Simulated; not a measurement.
# TbAs, r2SCAN +U with spin-orbit coupling: a self-consistent calculation at fixed positions

Program: an electronic-structure code (development build), plane waves with its own PAW datasets. The cell is a known structure type with other elements put in, at an estimated volume, with no exact symmetry. It was generated, and needn't be a real material.

## Input

Lengths are in Å, energies in eV and positions fractional. Keys for the starting density, mixing and convergence are left out.

```yaml
crystal:
  lattice:
    - [0.0, 2.97341351, 2.97341351]
    - [2.97341351, 0.0, 2.97341351]
    - [2.97341351, 2.97341351, 0.0]
  atoms:
    - { symbol: Tb, position: [0.99343969, 0.972363566, 0.024235118] }
    - { symbol: As, position: [0.50568969, 0.5015955, 0.518167967] }
kpoints:
  mp_grid: { grid: [5, 5, 5], shift: [0.0, 0.0, 0.0] }
magnetization:
  noncollinear: true
  spin_orbit: true
scf:
  occupations: { method: gaussian, width: 0.0381 }
hamiltonian:
  pseudopotentials: { kind: paw_fr }
  xc: r2scan
  hubbard:
    projectors: all-electron-ortho-atomic
    sites: [{ species: Tb, l: f, u_eff: 5.99 }]
basis:
  ecutwfc: 500
```

## Result

- Free energy: -14796.3530 eV per cell, -7398.1765 eV per atom (its zero depends on the PAW datasets)
- Energy extrapolated to zero smearing: -14796.3528 eV per cell
- Valence electrons: 34
- k-points at the start of the run: 63
- Spin: spinor wavefunctions, with every site's spin moment under 0.01 μB

Electrons near each atom are the smooth valence density's integral over a sphere (radii in Å: Tb 1.40, As 1.40). The spheres may overlap, only waves up to 11 Å⁻¹ are summed, and the values aren't ionic charges.

| Atom | Electrons |
|---|---|
| Tb 1 | 16.61 |
| As 2 | 14.28 |

Eigenvalues of the Hubbard occupation matrices (spin and orbital together):

- Tb 1 4f: 0.00 0.00 0.01 0.01 0.01 0.01 1.00 1.00 1.00 1.00 1.00 1.00 1.00 1.00

Long-wave Fourier components of the smooth valence density, as the integral over the cell of the density times exp(-iG·r), in electrons:

| h k l | d, Å | Re | Im |
|---|---|---|---|
| 0 0 1 | 3.433 | 1.47 | -0.66 |
| 0 1 0 | 3.433 | 1.35 | 2.30 |
| 1 0 0 | 3.433 | 1.53 | 0.92 |
| 1 1 1 | 3.433 | 1.66 | 2.56 |
| 0 1 1 | 2.973 | 21.4 | -1.01 |
| 1 0 1 | 2.973 | 21.3 | -2.77 |
| 1 1 0 | 2.973 | 21.2 | 1.94 |
| 0 1 -1 | 2.103 | 15.1 | 3.37 |
| 1 0 -1 | 2.103 | 15.4 | 2.14 |
| 1 1 2 | 2.103 | 15.3 | -2.75 |
| 1 2 1 | 2.103 | 15.2 | 0.64 |
| 1 -1 0 | 2.103 | 15.5 | -1.26 |
| 2 1 1 | 2.103 | 15.4 | -0.61 |
| 0 1 2 | 1.793 | 0.34 | 0.62 |

A later search on this cell and these settings reached a lower state, so the state above isn't the ground state. An open f shell has many self-consistent states, and a run often ends in a higher one.
